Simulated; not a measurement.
# HfRb2F6, r2SCAN: a self-consistent calculation at fixed positions

Program: an electronic-structure code (development build), plane waves with its own PAW datasets. The cell is a known structure type with other elements put in, at an estimated volume, with no exact symmetry. It was generated, and needn't be a real material.

## Input

Lengths are in Å, energies in eV and positions fractional. Keys for the starting density, mixing and convergence are left out.

```yaml
crystal:
  lattice:
    - [3.33675619, 5.60562335, -0.00832741]
    - [-3.19952744, 5.52639469, -0.09003744]
    - [0.06393535, -0.04443723, 5.00605314]
  atoms:
    - { symbol: Hf, position: [0.993976, 0.002661, 0.008511] }
    - { symbol: Rb, position: [0.332392, 0.332133, 0.692911] }
    - { symbol: Rb, position: [0.666595, 0.670763, 0.298547] }
    - { symbol: F, position: [0.161646, 0.673076, 0.194515] }
    - { symbol: F, position: [0.163979, 0.153869, 0.203428] }
    - { symbol: F, position: [0.678182, 0.14948, 0.193645] }
    - { symbol: F, position: [0.840105, 0.319853, 0.807479] }
    - { symbol: F, position: [0.319106, 0.841079, 0.805039] }
    - { symbol: F, position: [0.830329, 0.845729, 0.80024] }
kpoints:
  mp_grid: { grid: [3, 3, 4], shift: [0.0, 0.0, 0.0] }
magnetization:
  spin_polarized: false
scf:
  occupations: { method: cold, width: 0.1393 }
  lower_state_search: "off"
hamiltonian:
  pseudopotentials: { kind: paw }
  xc: r2scan
basis:
  ecutwfc: 500
```

## Result

- Free energy: -27162.7008 eV per cell, -3018.0779 eV per atom (its zero depends on the PAW datasets)
- Energy extrapolated to zero smearing: -27162.7008 eV per cell
- Valence electrons: 86
- k-points at the start of the run: 19
- Spin: not polarised

Electrons near each atom are the smooth valence density's integral over a sphere (radii in Å: Hf 1.40, Rb 1.40, F 0.96). The spheres may overlap, only waves up to 11 Å⁻¹ are summed, and the values aren't ionic charges.

| Atom | Electrons |
|---|---|
| Hf 1 | 24.17 |
| Rb 2 | 7.43 |
| Rb 3 | 7.43 |
| F 4 | 6.73 |
| F 5 | 6.75 |
| F 6 | 6.75 |
| F 7 | 6.73 |
| F 8 | 6.73 |
| F 9 | 6.74 |

Long-wave Fourier components of the smooth valence density, as its integral over the cell times exp(-iG·r), in electrons:

| h k l | d, Å | Re | Im |
|---|---|---|---|
| 1 0 0 | 5.696 | 23.5 | 0.82 |
| 0 1 0 | 5.574 | 24.8 | -0.17 |
| 1 1 0 | 5.564 | 23.1 | 0.77 |
| 0 0 1 | 5.004 | 30.4 | -1.28 |
| 1 0 1 | 3.784 | 22.8 | 0.15 |
| 0 1 -1 | 3.782 | 23.8 | 1.06 |
| 1 1 -1 | 3.755 | 23.3 | 0.93 |
| 1 0 -1 | 3.735 | 24.1 | 2.25 |
| 1 1 1 | 3.688 | 24.4 | -0.22 |
| 0 1 1 | 3.668 | 23.2 | -1.17 |
| 1 -1 0 | 3.267 | 15.9 | 1.86 |
| 2 1 0 | 3.261 | 15.8 | 0.20 |
| 1 2 0 | 3.192 | 15.6 | 0.04 |
| 2 0 0 | 2.848 | -4.25 | 0.99 |

This state isn't known to be the ground state.
